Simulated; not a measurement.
# Cs3Cl8NiSb2, PBE: a self-consistent calculation at fixed positions

Program: an electronic-structure code (development build), plane waves with its own PAW datasets. The cell is a crystal's, with a point defect. It was generated, and needn't be a real material.

## Input

Lengths are in Å, energies in eV and positions fractional. Keys for the starting density, mixing and convergence are left out.

```yaml
crystal:
  lattice:
    - [3.590607, 6.378584, 0.062598]
    - [-3.693669, 6.438087, -0.046364]
    - [0.1334, 0.011475, 8.961954]
  atoms:
    - { symbol: Cs, position: [0.365656, 0.297294, 0.316676] }
    - { symbol: Cs, position: [0.654409, 0.677513, 0.671353] }
    - { symbol: Cl, position: [0.368268, 0.857429, 0.323117] }
    - { symbol: Cl, position: [0.782951, 0.358927, 0.317287] }
    - { symbol: Cl, position: [0.823009, 0.825586, 0.340101] }
    - { symbol: Ni, position: [0.191743, 0.166046, 0.686178] }
    - { symbol: Cl, position: [0.135419, 0.655907, 0.701868] }
    - { symbol: Cl, position: [0.616527, 0.212396, 0.657196] }
    - { symbol: Cl, position: [0.478672, 0.549555, 0.002485] }
    - { symbol: Cl, position: [0.009346, 0.471888, 0.020624] }
    - { symbol: Cl, position: [0.557166, 0.974439, 0.006952] }
    - { symbol: Cs, position: [0.000495, 0.01262, 0.005834] }
    - { symbol: Sb, position: [0.325637, 0.324449, 0.816297] }
    - { symbol: Sb, position: [0.651133, 0.644576, 0.186954] }
kpoints:
  mp_grid: { grid: [3, 3, 2], shift: [0.0, 0.5, 0.5] }
magnetization:
  spin_polarized: false
scf:
  occupations: { method: fermi_dirac }
  lower_state_search: "off"
hamiltonian:
  pseudopotentials: { kind: paw }
  xc: pbe
basis:
  ecutwfc: 420
```

## Result

- Free energy: -44468.8057 eV per cell, -3176.3433 eV per atom (its zero depends on the PAW datasets)
- Energy extrapolated to zero smearing: -44468.6974 eV per cell
- Valence electrons: 131
- k-points at the start of the run: 9
- Spin: not polarised

Electrons near each atom are the smooth valence density's integral over a sphere (radii in Å: Cs 1.40, Cl 1.28, Ni 1.38, Sb 1.40). The spheres may overlap, only waves up to 11 Å⁻¹ are summed, and the values aren't ionic charges.

| Atom | Electrons |
|---|---|
| Cs 1 | 6.71 |
| Cs 2 | 6.69 |
| Cl 3 | 6.38 |
| Cl 4 | 6.38 |
| Cl 5 | 6.21 |
| Ni 6 | 17.48 |
| Cl 7 | 6.27 |
| Cl 8 | 6.30 |
| Cl 9 | 6.29 |
| Cl 10 | 6.26 |
| Cl 11 | 6.24 |
| Cs 12 | 6.70 |
| Sb 13 | 13.34 |
| Sb 14 | 13.44 |

Long-wave Fourier components of the smooth valence density, as its integral over the cell times exp(-iG·r), in electrons:

| h k l | d, Å | Re | Im |
|---|---|---|---|
| 0 0 1 | 8.959 | 10.0 | 8.59 |
| 1 1 0 | 6.408 | -22.6 | -10.6 |
| 0 1 0 | 6.375 | -8.39 | -10.4 |
| 1 0 0 | 6.287 | -15.1 | -8.82 |
| 0 1 -1 | 5.256 | -32.8 | -0.54 |
| 1 1 1 | 5.219 | -12.2 | -8.24 |
| 1 0 1 | 5.213 | 28.8 | 8.76 |
| 1 1 -1 | 5.205 | 14.0 | 10.5 |
| 0 1 1 | 5.135 | 19.0 | 9.39 |
| 1 0 -1 | 5.082 | -33.1 | -5.22 |
| 0 0 2 | 4.479 | -27.3 | -8.77 |
| 1 2 0 | 3.711 | 8.20 | 5.95 |
| 0 1 -2 | 3.709 | 1.56 | 8.85 |
| 1 0 2 | 3.696 | 10.4 | 7.35 |

This state isn't known to be the ground state.
